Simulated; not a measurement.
# Li4Al4O8, a composed functional: a self-consistent calculation at fixed positions

Program: an electronic-structure code (development build), plane waves with its own PAW datasets. The cell is strained, with displaced atoms. It was generated, and needn't be a real material.

## Input

Lengths are in Å, energies in eV and positions fractional. Keys for the starting density, mixing and convergence are left out.

```yaml
crystal:
  lattice:
    - [5.239199, 0.084998, -0.008597]
    - [0.084998, 5.180398, -0.11044]
    - [-0.010448, -0.134228, 6.210656]
  atoms:
    - { symbol: Li, position: [0.803977, 0.807587, 0.000598] }
    - { symbol: Li, position: [0.692601, 0.307365, 0.254441] }
    - { symbol: Li, position: [0.181527, 0.186867, 0.499778] }
    - { symbol: Li, position: [0.315071, 0.68341, 0.751525] }
    - { symbol: Al, position: [0.172239, 0.173311, 0.001963] }
    - { symbol: Al, position: [0.331215, 0.671961, 0.24824] }
    - { symbol: Al, position: [0.821166, 0.82064, 0.499797] }
    - { symbol: Al, position: [0.676687, 0.323371, 0.746709] }
    - { symbol: O, position: [0.340856, 0.28702, 0.771129] }
    - { symbol: O, position: [0.206351, 0.831947, 0.021761] }
    - { symbol: O, position: [0.653174, 0.705907, 0.272883] }
    - { symbol: O, position: [0.786498, 0.164557, 0.52846] }
    - { symbol: O, position: [0.83963, 0.207855, 0.973499] }
    - { symbol: O, position: [0.705842, 0.667757, 0.72471] }
    - { symbol: O, position: [0.165076, 0.789286, 0.478595] }
    - { symbol: O, position: [0.29015, 0.344441, 0.227846] }
kpoints:
  mp_grid: { grid: [4, 4, 3], shift: [0.5, 0.0, 0.0] }
magnetization:
  spin_polarized: false
scf:
  occupations: { method: fermi_dirac }
  lower_state_search: "off"
hamiltonian:
  pseudopotentials: { kind: paw }
  xc: { exchange: { rpw86: 0.26, slater: 0.74 }, correlation: lyp }
basis:
  ecutwfc: 420
```

## Result

- Free energy: -7319.9005 eV per cell, -457.4938 eV per atom (its zero depends on the PAW datasets)
- Energy extrapolated to zero smearing: -7319.9005 eV per cell
- Valence electrons: 72
- k-points at the start of the run: 24
- Spin: not polarised

Electrons near each atom are the smooth valence density's integral over a sphere (radii in Å: Li 1.40, Al 1.40, O 0.95). The spheres may overlap, only waves up to 11 Å⁻¹ are summed, and the values aren't ionic charges.

| Atom | Electrons |
|---|---|
| Li 1 | 3.48 |
| Li 2 | 3.50 |
| Li 3 | 3.46 |
| Li 4 | 3.63 |
| Al 5 | 4.31 |
| Al 6 | 4.80 |
| Al 7 | 4.31 |
| Al 8 | 4.69 |
| O 9 | 5.78 |
| O 10 | 5.80 |
| O 11 | 5.84 |
| O 12 | 5.86 |
| O 13 | 5.82 |
| O 14 | 5.80 |
| O 15 | 5.80 |
| O 16 | 5.83 |

Long-wave Fourier components of the smooth valence density, as the integral over the cell of the density times exp(-iG·r), in electrons:

| h k l | d, Å | Re | Im |
|---|---|---|---|
| 0 0 1 | 6.206 | -0.23 | 0.41 |
| 1 0 0 | 5.237 | -0.60 | -0.03 |
| 0 1 0 | 5.175 | -0.35 | 0.24 |
| 0 1 -1 | 4.061 | -2.05 | -2.24 |
| 1 0 -1 | 4.007 | 2.50 | -1.92 |
| 1 0 1 | 3.998 | -1.81 | -1.72 |
| 0 1 1 | 3.893 | 1.96 | -0.77 |
| 1 1 0 | 3.742 | 7.80 | -0.04 |
| 1 -1 0 | 3.623 | 6.86 | 0.86 |
| 1 1 -1 | 3.252 | 0.17 | -1.39 |
| 1 -1 1 | 3.168 | 1.99 | 0.15 |
| 1 1 1 | 3.159 | -0.22 | -1.54 |
| 0 0 2 | 3.103 | -0.13 | -0.25 |
| 1 -1 -1 | 3.091 | -1.68 | 0.23 |

This state isn't known to be the ground state.
